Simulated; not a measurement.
# Pb2PrZn2, LDA: a self-consistent calculation at fixed positions

Program: an electronic-structure code (development build), plane waves with its own PAW datasets. The cell is a known structure type with other elements put in, at an estimated volume. It was generated, and needn't be a real material.

## Input

Lengths are in Å, energies in eV and positions fractional. Keys for the starting density, mixing and convergence are left out.

```yaml
crystal:
  lattice:
    - [0.0, 4.75528395, 0.0]
    - [4.75528395, 0.0, 0.0]
    - [2.37764248, 2.37764248, -5.43813837]
  atoms:
    - { symbol: Pb, position: [0.375, 0.375, 0.25] }
    - { symbol: Pb, position: [0.625, 0.625, 0.75] }
    - { symbol: Pr, position: [0.0, 0.0, 0.0] }
    - { symbol: Zn, position: [0.75, 0.25, 0.5] }
    - { symbol: Zn, position: [0.25, 0.75, 0.5] }
kpoints:
  mp_grid: { grid: [4, 4, 4], shift: [0.0, 0.0, 0.5] }
magnetization:
  spin_polarized: false
scf:
  occupations: { method: fermi_dirac }
  lower_state_search: "off"
hamiltonian:
  pseudopotentials: { kind: paw }
  xc: lda
basis:
  ecutwfc: 420
```

## Result

- Free energy: -36448.8318 eV per cell, -7289.7664 eV per atom (its zero depends on the PAW datasets)
- Energy extrapolated to zero smearing: -36448.5302 eV per cell
- Valence electrons: 65
- k-points at the start of the run: 11
- Spin: not polarised

Electrons near each atom are the smooth valence density's integral over a sphere (radii in Å: Pb 1.40, Pr 1.40, Zn 1.40). The spheres may overlap, only waves up to 11 Å⁻¹ are summed, and the values aren't ionic charges.

| Atom | Electrons |
|---|---|
| Pb 1 | 12.29 |
| Pb 2 | 12.29 |
| Pr 3 | 10.40 |
| Zn 4 | 11.27 |
| Zn 5 | 11.27 |

Long-wave Fourier components of the smooth valence density, as its integral over the cell times exp(-iG·r), in electrons:

| h k l | d, Å | Re | Im |
|---|---|---|---|
| 0 0 1 | 5.438 | -11.5 | 0.00 |
| 0 1 0 | 4.357 | -6.02 | 0.00 |
| 0 1 1 | 4.357 | -6.02 | 0.00 |
| 1 0 0 | 4.357 | -6.02 | 0.00 |
| 1 0 1 | 4.357 | -6.02 | 0.00 |
| 1 -1 0 | 3.362 | 5.26 | 0.00 |
| 1 1 1 | 3.362 | 5.26 | 0.00 |
| 0 1 2 | 2.883 | 15.5 | 0.00 |
| 0 1 -1 | 2.883 | 15.5 | 0.00 |
| 1 0 2 | 2.883 | 15.5 | 0.00 |
| 1 0 -1 | 2.883 | 15.5 | 0.00 |
| 1 1 0 | 2.860 | 21.6 | 0.00 |
| 1 -1 1 | 2.860 | 21.6 | 0.00 |
| 1 -1 -1 | 2.860 | 21.6 | 0.00 |

This state isn't known to be the ground state.
